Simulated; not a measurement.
# ZnP2K4, HSE06: a self-consistent calculation at fixed positions

Program: an electronic-structure code (development build), plane waves with its own PAW datasets. The cell is strained, with displaced atoms. It was generated, and needn't be a real material.

## Input

Lengths are in Å, energies in eV and positions fractional. Keys for the starting density, mixing and convergence are left out.

```yaml
crystal:
  lattice:
    - [5.617528, 0.037499, -0.017348]
    - [-2.776289, 4.874651, 0.019739]
    - [-0.048298, -3.242637, 8.600716]
  atoms:
    - { symbol: Zn, position: [0.0034, 0.005545, 0.001646] }
    - { symbol: P, position: [0.08687, 0.167952, 0.257867] }
    - { symbol: P, position: [0.909176, 0.83174, 0.747926] }
    - { symbol: K, position: [0.392894, 0.782339, 0.169445] }
    - { symbol: K, position: [0.617203, 0.224603, 0.826466] }
    - { symbol: K, position: [0.21507, 0.414343, 0.622738] }
    - { symbol: K, position: [0.791576, 0.58082, 0.372592] }
kpoints:
  mp_grid: { grid: [3, 3, 1], shift: [0, 0, 0] }
magnetization:
  spin_polarized: false
scf:
  occupations: { method: fermi_dirac }
hamiltonian:
  pseudopotentials: { kind: paw }
  xc: hse06
total_charge: -2
basis:
  ecutwfc: 420
```

## Result

The hybrid ran on the mesh above. Its free energy and density were then corrected to a 4×4×2 mesh, by adding the change that a PBE run showed between the two meshes.

- Free energy: -10978.1075 eV per cell, -1568.3011 eV per atom (its zero depends on the PAW datasets)
- Valence electrons: 60
- k-points at the start of the run: 5
- Spin: not polarised

Electrons near each atom are the smooth valence density's integral over a sphere (radii in Å: Zn 1.40, P 1.39, K 1.40). The spheres may overlap, only waves up to 11 Å⁻¹ are summed, and the values aren't ionic charges.

| Atom | Electrons |
|---|---|
| Zn 1 | 11.57 |
| P 2 | 4.54 |
| P 3 | 4.56 |
| K 4 | 7.90 |
| K 5 | 7.90 |
| K 6 | 7.89 |
| K 7 | 7.89 |

Long-wave Fourier components of the smooth valence density, as its integral over the cell times exp(-iG·r), in electrons:

| h k l | d, Å | Re | Im |
|---|---|---|---|
| 0 0 1 | 8.608 | 7.25 | -0.19 |
| 1 0 0 | 4.811 | 9.16 | 0.13 |
| 0 1 -1 | 4.803 | 9.27 | 0.23 |
| 1 -1 0 | 4.767 | 9.71 | 0.17 |
| 1 0 -1 | 4.586 | 5.06 | 0.28 |
| 0 1 0 | 4.582 | 4.48 | -0.59 |
| 1 -1 1 | 4.524 | 4.12 | 0.26 |
| 0 0 2 | 4.304 | -3.74 | -0.15 |
| 1 0 1 | 3.897 | 1.28 | -0.10 |
| 0 1 -2 | 3.891 | 1.29 | 0.18 |
| 1 -1 -1 | 3.889 | 1.24 | 0.09 |
| 0 1 1 | 3.560 | 26.6 | -0.11 |
| 1 0 -2 | 3.560 | 26.7 | -1.42 |
| 1 -1 2 | 3.520 | 26.3 | 0.14 |

This state isn't known to be the ground state.
